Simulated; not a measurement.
# I2Pd2, PBE0: a self-consistent calculation at fixed positions

Program: an electronic-structure code (development build), plane waves with its own PAW datasets. The cell is a known structure type with other elements put in, then strained and with its atoms displaced. It was generated, and needn't be a real material.

## Input

Lengths are in Å, energies in eV and positions fractional. Keys for the starting density, mixing and convergence are left out.

```yaml
crystal:
  lattice:
    - [4.432821, 0.011931, -0.004235]
    - [0.011931, 4.520726, 0.014871]
    - [-0.005548, 0.019482, 5.806422]
  atoms:
    - { symbol: I, position: [0.487792, 0.957168, 0.288029] }
    - { symbol: I, position: [0.024273, 0.47504, 0.696327] }
    - { symbol: Pd, position: [3.0e-05, 0.994484, 0.022447] }
    - { symbol: Pd, position: [0.494278, 0.496105, 0.993156] }
kpoints:
  mp_grid: { grid: [3, 3, 2], shift: [0, 0, 0] }
magnetization:
  spin_polarized: false
scf:
  occupations: { method: fermi_dirac, width: 0.0318 }
hamiltonian:
  pseudopotentials: { kind: paw }
  xc: pbe0
basis:
  ecutwfc: 420
```

## Result

The hybrid ran on the mesh above. Its free energy and density were then corrected to a 4×4×3 mesh, by adding the change that a PBE run showed between the two meshes.

- Free energy: -28982.4006 eV per cell, -7245.6002 eV per atom (its zero depends on the PAW datasets)
- Valence electrons: 70
- k-points at the start of the run: 10
- Spin: not polarised

Electrons near each atom are the smooth valence density's integral over a sphere (radii in Å: I 1.40, Pd 1.40). The spheres may overlap, only waves up to 11 Å⁻¹ are summed, and the values aren't ionic charges.

| Atom | Electrons |
|---|---|
| I 1 | 15.05 |
| I 2 | 15.02 |
| Pd 3 | 17.15 |
| Pd 4 | 17.15 |

Long-wave Fourier components of the smooth valence density, as its integral over the cell times exp(-iG·r), in electrons:

| h k l | d, Å | Re | Im |
|---|---|---|---|
| 0 0 1 | 5.806 | 23.4 | -1.94 |
| 0 1 0 | 4.521 | -0.35 | 1.59 |
| 1 0 0 | 4.433 | -0.06 | -3.52 |
| 0 1 1 | 3.579 | 5.73 | -23.9 |
| 0 1 -1 | 3.555 | -3.72 | 23.8 |
| 1 0 -1 | 3.527 | -1.96 | -18.9 |
| 1 0 1 | 3.520 | -0.34 | 19.5 |
| 1 1 0 | 3.174 | 3.88 | -2.47 |
| 1 -1 0 | 3.157 | 3.94 | 4.93 |
| 0 0 2 | 2.903 | 5.97 | -3.87 |
| 1 1 1 | 2.789 | 24.0 | 0.42 |
| 1 1 -1 | 2.781 | 30.0 | 3.17 |
| 1 -1 -1 | 2.780 | 27.9 | -1.04 |
| 1 -1 1 | 2.766 | 25.8 | -2.18 |

This state isn't known to be the ground state.
